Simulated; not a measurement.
# ScNi2In, PBE: a self-consistent calculation at fixed positions

Program: an electronic-structure code (development build), plane waves with its own PAW datasets. The cell is a known structure type with other elements put in, then strained and with its atoms displaced. It was generated, and needn't be a real material.

## Input

Lengths are in Å, energies in eV and positions fractional. Keys for the starting density, mixing and convergence are left out.

```yaml
crystal:
  lattice:
    - [0.099638, 3.05589, 3.330317]
    - [3.221684, 0.152291, 3.277664]
    - [3.368548, 3.150101, 0.005427]
  atoms:
    - { symbol: Sc, position: [0.464457, 0.486179, 0.5131] }
    - { symbol: Ni, position: [0.255424, 0.258301, 0.280676] }
    - { symbol: Ni, position: [0.749239, 0.725517, 0.749374] }
    - { symbol: In, position: [0.030538, 0.982643, 0.022793] }
kpoints:
  mp_grid: { grid: [5, 5, 5], shift: [0.5, 0.5, 0.0] }
magnetization:
  spin_polarized: false
scf:
  occupations: { method: fermi_dirac }
  lower_state_search: "off"
hamiltonian:
  pseudopotentials: { kind: paw }
  xc: pbe
basis:
  ecutwfc: 420
```

## Result

- Free energy: -19414.4566 eV per cell, -4853.6141 eV per atom (its zero depends on the PAW datasets)
- Energy extrapolated to zero smearing: -19414.4091 eV per cell
- Valence electrons: 60
- k-points at the start of the run: 63
- Spin: not polarised

Electrons near each atom are the smooth valence density's integral over a sphere (radii in Å: Sc 1.40, Ni 1.38, In 1.40). The spheres may overlap, only waves up to 11 Å⁻¹ are summed, and the values aren't ionic charges.

| Atom | Electrons |
|---|---|
| Sc 1 | 9.66 |
| Ni 2 | 17.58 |
| Ni 3 | 17.59 |
| In 4 | 11.69 |

Long-wave Fourier components of the smooth valence density, as the integral over the cell of the density times exp(-iG·r), in electrons:

| h k l | d, Å | Re | Im |
|---|---|---|---|
| 1 1 1 | 3.781 | 8.06 | -4.13 |
| 0 0 1 | 3.768 | -1.50 | -0.40 |
| 1 0 0 | 3.614 | 0.92 | -3.29 |
| 0 1 0 | 3.537 | -1.60 | 0.17 |
| 1 1 0 | 3.301 | -13.6 | 0.41 |
| 0 1 1 | 3.237 | -12.9 | 0.97 |
| 1 0 1 | 3.020 | -13.6 | 1.36 |
| 1 0 -1 | 2.329 | 33.8 | 3.06 |
| 1 1 2 | 2.300 | 31.9 | -4.72 |
| 1 2 1 | 2.293 | 32.2 | 0.65 |
| 2 1 1 | 2.250 | 31.5 | -1.83 |
| 0 1 -1 | 2.207 | 32.2 | 5.40 |
| 1 -1 0 | 2.126 | 31.1 | -2.35 |
| 0 1 2 | 1.993 | 6.71 | -1.37 |

This state isn't known to be the ground state. Spin polarisation was switched off, and a magnetic state may lie much lower.
